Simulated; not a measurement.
# Au2Li4Sb2, PBE with spin-orbit coupling: a self-consistent calculation at fixed positions

Program: an electronic-structure code (development build), plane waves with its own PAW datasets. The cell is a crystal's, with a point defect. It was generated, and needn't be a real material.

## Input

Lengths are in Å, energies in eV and positions fractional. Keys for the starting density, mixing and convergence are left out.

```yaml
crystal:
  lattice:
    - [-6.313484, 3.15696, 3.186129]
    - [3.141215, 0.005568, 3.149506]
    - [3.152417, 3.153943, -0.005634]
  atoms:
    - { symbol: Au, position: [0.328844, 0.102836, 0.021855] }
    - { symbol: Au, position: [0.91301, 0.641097, 0.595725] }
    - { symbol: Li, position: [0.227721, 0.738567, 0.717867] }
    - { symbol: Li, position: [0.725521, 0.388066, 0.128636] }
    - { symbol: Li, position: [0.057474, 0.921021, 0.040747] }
    - { symbol: Sb, position: [0.516499, 0.469385, 0.419707] }
    - { symbol: Sb, position: [0.188909, 0.389777, 0.35862] }
    - { symbol: Li, position: [0.640343, 0.864458, 0.91243] }
kpoints:
  mp_grid: { grid: [3, 5, 5], shift: [0.0, 0.5, 0.0] }
magnetization:
  noncollinear: true
  spin_orbit: true
scf:
  occupations: { method: fermi_dirac, width: 0.0185 }
hamiltonian:
  pseudopotentials: { kind: paw_fr }
  xc: pbe
basis:
  ecutwfc: 420
```

## Result

- Free energy: -40164.2241 eV per cell, -5020.5280 eV per atom (its zero depends on the PAW datasets)
- Energy extrapolated to zero smearing: -40164.2227 eV per cell
- Valence electrons: 80
- k-points at the start of the run: 38
- Spin: spinor wavefunctions, with every site's spin moment under 0.01 μB

Electrons near each atom are the smooth valence density's integral over a sphere (radii in Å: Au 1.40, Li 1.40, Sb 1.40). The spheres may overlap, only waves up to 11 Å⁻¹ are summed, and the values aren't ionic charges.

| Atom | Electrons |
|---|---|
| Au 1 | 18.18 |
| Au 2 | 17.88 |
| Li 3 | 3.59 |
| Li 4 | 2.89 |
| Li 5 | 3.97 |
| Sb 6 | 13.51 |
| Sb 7 | 13.54 |
| Li 8 | 3.01 |

Long-wave Fourier components of the smooth valence density, as the integral over the cell of the density times exp(-iG·r), in electrons:

| h k l | d, Å | Re | Im |
|---|---|---|---|
| 1 0 0 | 7.309 | -0.90 | -16.2 |
| 0 0 1 | 3.803 | -8.68 | -6.17 |
| 0 1 0 | 3.799 | -14.6 | -2.86 |
| 1 -1 -1 | 3.797 | -15.4 | 3.37 |
| 2 0 0 | 3.655 | -1.25 | 9.38 |
| 1 0 -1 | 3.648 | 1.06 | -18.9 |
| 0 1 1 | 3.639 | 16.9 | -4.03 |
| 1 -1 0 | 3.631 | 11.6 | -21.6 |
| 1 1 0 | 3.160 | -18.2 | 3.69 |
| 1 0 1 | 3.153 | -17.0 | -1.21 |
| 2 -1 -1 | 3.152 | -20.1 | 7.64 |
| 2 0 -1 | 2.904 | -4.55 | -0.04 |
| 1 1 1 | 2.898 | -3.85 | -15.3 |
| 2 -1 0 | 2.888 | -5.23 | -4.10 |

This state isn't known to be the ground state.
